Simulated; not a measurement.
# NiF6Pd, PBE +U: a self-consistent calculation at fixed positions

Program: an electronic-structure code (development build), plane waves with its own PAW datasets. The cell is a crystal's, with a point defect. It was generated, and needn't be a real material.

## Input

Lengths are in Å, energies in eV and positions fractional. Keys for the starting density, mixing and convergence are left out.

```yaml
crystal:
  lattice:
    - [4.911077, 0.275183, -0.089451]
    - [-2.217223, 4.092247, -0.084565]
    - [-2.458838, 1.134268, 4.637222]
  atoms:
    - { symbol: Ni, position: [0.501269, 0.50086, 0.507386] }
    - { symbol: F, position: [0.244676, 0.124569, 0.744432] }
    - { symbol: F, position: [0.890331, 0.368911, 0.771461] }
    - { symbol: F, position: [0.62863, 0.757385, 0.748921] }
    - { symbol: F, position: [0.738182, 0.862754, 0.253321] }
    - { symbol: F, position: [0.124803, 0.635792, 0.249005] }
    - { symbol: F, position: [0.37512, 0.24388, 0.254543] }
    - { symbol: Pd, position: [0.012532, 0.009278, 0.99393] }
kpoints:
  mp_grid: { grid: [4, 5, 4], shift: [0.0, 0.0, 0.5] }
magnetization:
  spin_polarized: true
scf:
  occupations: { method: fermi_dirac }
hamiltonian:
  pseudopotentials: { kind: paw }
  xc: pbe
  hubbard:
    projectors: all-electron-ortho-atomic
    sites: [{ species: Ni, l: d, u_eff: 6.01 }]
total_charge: -2
basis:
  ecutwfc: 420
```

## Result

- Free energy: -17641.7786 eV per cell, -2205.2223 eV per atom (its zero depends on the PAW datasets)
- Energy extrapolated to zero smearing: -17641.7529 eV per cell
- Valence electrons: 80
- k-points at the start of the run: 40
- Spin: collinear
- Total spin moment of the cell: about 0.2 μB

Electrons near each atom are the smooth valence density's integral over a sphere (radii in Å: Ni 1.38, F 0.96, Pd 1.40). The spheres may overlap, only waves up to 11 Å⁻¹ are summed, and the values aren't ionic charges. The spin moments are the program's own, from other spheres that don't overlap.

| Atom | Electrons | Spin moment, μB |
|---|---|---|
| Ni 1 | 18.42 | 1.49 |
| F 2 | 6.81 | -0.06 |
| F 3 | 6.90 | -0.04 |
| F 4 | 6.87 | -0.04 |
| F 5 | 6.77 | -0.03 |
| F 6 | 6.87 | -0.02 |
| F 7 | 6.87 | -0.04 |
| Pd 8 | 18.73 | -0.92 |

Eigenvalues of the Hubbard occupation matrices (spin up; spin down):

- Ni 1 3d: 0.99 0.99 1.00 1.00 1.00; 0.18 0.23 1.00 1.00 1.00

Long-wave Fourier components of the smooth valence density, as its integral over the cell times exp(-iG·r), in electrons:

| h k l | d, Å | Re | Im |
|---|---|---|---|
| 0 0 1 | 4.628 | -0.66 | 1.18 |
| 1 0 0 | 4.162 | -0.96 | -1.31 |
| 0 1 0 | 4.090 | -0.50 | -0.24 |
| 1 -1 -1 | 3.873 | -0.97 | -1.45 |
| 1 0 -1 | 3.846 | 33.6 | -1.43 |
| 0 1 1 | 3.508 | 32.0 | -1.08 |
| 1 -1 0 | 3.492 | 32.0 | 0.15 |
| 0 1 -1 | 2.755 | 18.0 | -1.10 |
| 1 0 1 | 2.661 | 19.9 | 0.38 |
| 1 -1 -2 | 2.629 | 18.9 | 1.01 |
| 1 1 0 | 2.556 | 7.66 | -2.13 |
| 2 -1 -1 | 2.443 | 8.77 | -1.18 |
| 1 0 -2 | 2.419 | -1.47 | -2.91 |
| 1 -2 -1 | 2.323 | 7.85 | 0.19 |

This state isn't known to be the ground state.
